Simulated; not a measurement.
# MgCPt3, Hartree-Fock: a self-consistent calculation at fixed positions

Program: an electronic-structure code (development build), plane waves with its own PAW datasets. The cell is a known structure type with other elements put in, then strained and with its atoms displaced. It was generated, and needn't be a real material.

## Input

Lengths are in Å, energies in eV and positions fractional. Keys for the starting density, mixing and convergence are left out.

```yaml
crystal:
  lattice:
    - [3.931017, -0.040762, 0.018898]
    - [-0.040762, 3.919371, -0.000939]
    - [0.018898, -0.000939, 4.07494]
  atoms:
    - { symbol: Mg, position: [0.032704, 0.994525, 0.006696] }
    - { symbol: C, position: [0.485529, 0.510026, 0.472383] }
    - { symbol: Pt, position: [0.956061, 0.572622, 0.51326] }
    - { symbol: Pt, position: [0.463028, 0.919167, 0.498873] }
    - { symbol: Pt, position: [0.494688, 0.523878, 0.006419] }
kpoints:
  mp_grid: { grid: [3, 3, 3], shift: [0, 0, 0] }
magnetization:
  spin_polarized: false
scf:
  occupations: { method: fermi_dirac }
hamiltonian:
  pseudopotentials: { kind: paw }
  xc: hf
basis:
  ecutwfc: 420
```

## Result

The hybrid ran on the mesh above. Its free energy and density were then corrected to a 5×5×5 mesh, by adding the change that a PBE run showed between the two meshes.

- Free energy: -39324.6893 eV per cell, -7864.9379 eV per atom (its zero depends on the PAW datasets)
- Valence electrons: 68
- k-points at the start of the run: 14
- Spin: not polarised

Electrons near each atom are the smooth valence density's integral over a sphere (radii in Å: Mg 1.40, C 1.06, Pt 1.40). The spheres may overlap, only waves up to 11 Å⁻¹ are summed, and the values aren't ionic charges.

| Atom | Electrons |
|---|---|
| Mg 1 | 9.26 |
| C 2 | 5.21 |
| Pt 3 | 17.97 |
| Pt 4 | 18.40 |
| Pt 5 | 17.80 |

Long-wave Fourier components of the smooth valence density, as its integral over the cell times exp(-iG·r), in electrons:

| h k l | d, Å | Re | Im |
|---|---|---|---|
| 0 0 1 | 4.075 | -8.30 | -0.36 |
| 1 0 0 | 3.930 | -8.55 | -1.76 |
| 0 1 0 | 3.919 | -8.46 | 14.9 |
| 1 0 1 | 2.842 | -1.89 | -0.59 |
| 0 1 -1 | 2.825 | -0.85 | -7.64 |
| 0 1 1 | 2.824 | -1.39 | -8.19 |
| 1 0 -1 | 2.816 | -1.11 | -3.47 |
| 1 -1 0 | 2.804 | 1.39 | -3.59 |
| 1 1 0 | 2.747 | 1.51 | -7.26 |
| 1 -1 1 | 2.318 | 26.8 | 1.56 |
| 1 -1 -1 | 2.303 | 25.5 | 4.17 |
| 1 1 1 | 2.284 | 25.8 | 0.53 |
| 1 1 -1 | 2.271 | 26.1 | 3.48 |
| 0 0 2 | 2.037 | 26.6 | -1.60 |

This state isn't known to be the ground state.
